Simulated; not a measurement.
# Tl5Br5, a composed functional: a self-consistent calculation at fixed positions

Program: an electronic-structure code (development build), plane waves with its own PAW datasets. The cell is a slab in vacuum. It was generated, and needn't be a real material.

## Input

Lengths are in Å, energies in eV and positions fractional. Keys for the starting density, mixing and convergence are left out.

```yaml
crystal:
  lattice:
    - [3.973076, 0.0, 0.0]
    - [0.307502, -3.983089, 0.0]
    - [0.0, 0.0, 29.168103]
  atoms:
    - { symbol: Tl, position: [0.027307, 0.00061, 0.100739] }
    - { symbol: Tl, position: [0.011045, 0.947811, 0.230175] }
    - { symbol: Tl, position: [0.016076, 0.965561, 0.364079] }
    - { symbol: Tl, position: [0.9979, 0.926415, 0.499853] }
    - { symbol: Tl, position: [0.045341, 0.926048, 0.626644] }
    - { symbol: Br, position: [0.487992, 0.488088, 0.027948] }
    - { symbol: Br, position: [0.503606, 0.465274, 0.165979] }
    - { symbol: Br, position: [0.522027, 0.470036, 0.297024] }
    - { symbol: Br, position: [0.558821, 0.403674, 0.431696] }
    - { symbol: Br, position: [0.56947, 0.478303, 0.564968] }
kpoints:
  mp_grid: { grid: [5, 5, 1], shift: [0.5, 0.5, 0.0] }
magnetization:
  spin_polarized: false
scf:
  occupations: { method: fermi_dirac }
  lower_state_search: "off"
hamiltonian:
  pseudopotentials: { kind: paw }
  xc: { exchange: slater, correlation: lda }
basis:
  ecutwfc: 420
```

## Result

- Free energy: -69207.4286 eV per cell, -6920.7429 eV per atom (its zero depends on the PAW datasets)
- Energy extrapolated to zero smearing: -69207.3587 eV per cell
- Valence electrons: 100
- k-points at the start of the run: 13
- Spin: not polarised

Electrons near each atom are the smooth valence density's integral over a sphere (radii in Å: Tl 1.40, Br 1.40). The spheres may overlap, only waves up to 11 Å⁻¹ are summed, and the values aren't ionic charges.

| Atom | Electrons |
|---|---|
| Tl 1 | 11.11 |
| Tl 2 | 11.13 |
| Tl 3 | 11.13 |
| Tl 4 | 11.14 |
| Tl 5 | 11.13 |
| Br 6 | 5.87 |
| Br 7 | 6.01 |
| Br 8 | 6.00 |
| Br 9 | 6.00 |
| Br 10 | 6.01 |

Long-wave Fourier components of the smooth valence density, as its integral over the cell times exp(-iG·r), in electrons:

| h k l | d, Å | Re | Im |
|---|---|---|---|
| 0 0 1 | 29.168 | -22.7 | -34.9 |
| 0 0 2 | 14.584 | 8.74 | -19.3 |
| 0 0 3 | 9.723 | -1.31 | 2.13 |
| 0 0 4 | 7.292 | -7.71 | -8.04 |
| 0 0 5 | 5.834 | 2.95 | -6.37 |
| 0 0 6 | 4.861 | -0.21 | 0.49 |
| 0 0 7 | 4.167 | -17.5 | 1.70 |
| 0 1 0 | 3.983 | 21.0 | 7.45 |
| 1 0 0 | 3.961 | 22.6 | -1.63 |
| 0 1 1 | 3.946 | -9.76 | -11.4 |
| 0 1 -1 | 3.946 | -7.79 | 0.77 |
| 1 0 1 | 3.925 | -10.0 | -8.27 |
| 1 0 -1 | 3.925 | -10.3 | 3.19 |
| 0 1 2 | 3.842 | 1.15 | -6.76 |

This state isn't known to be the ground state.
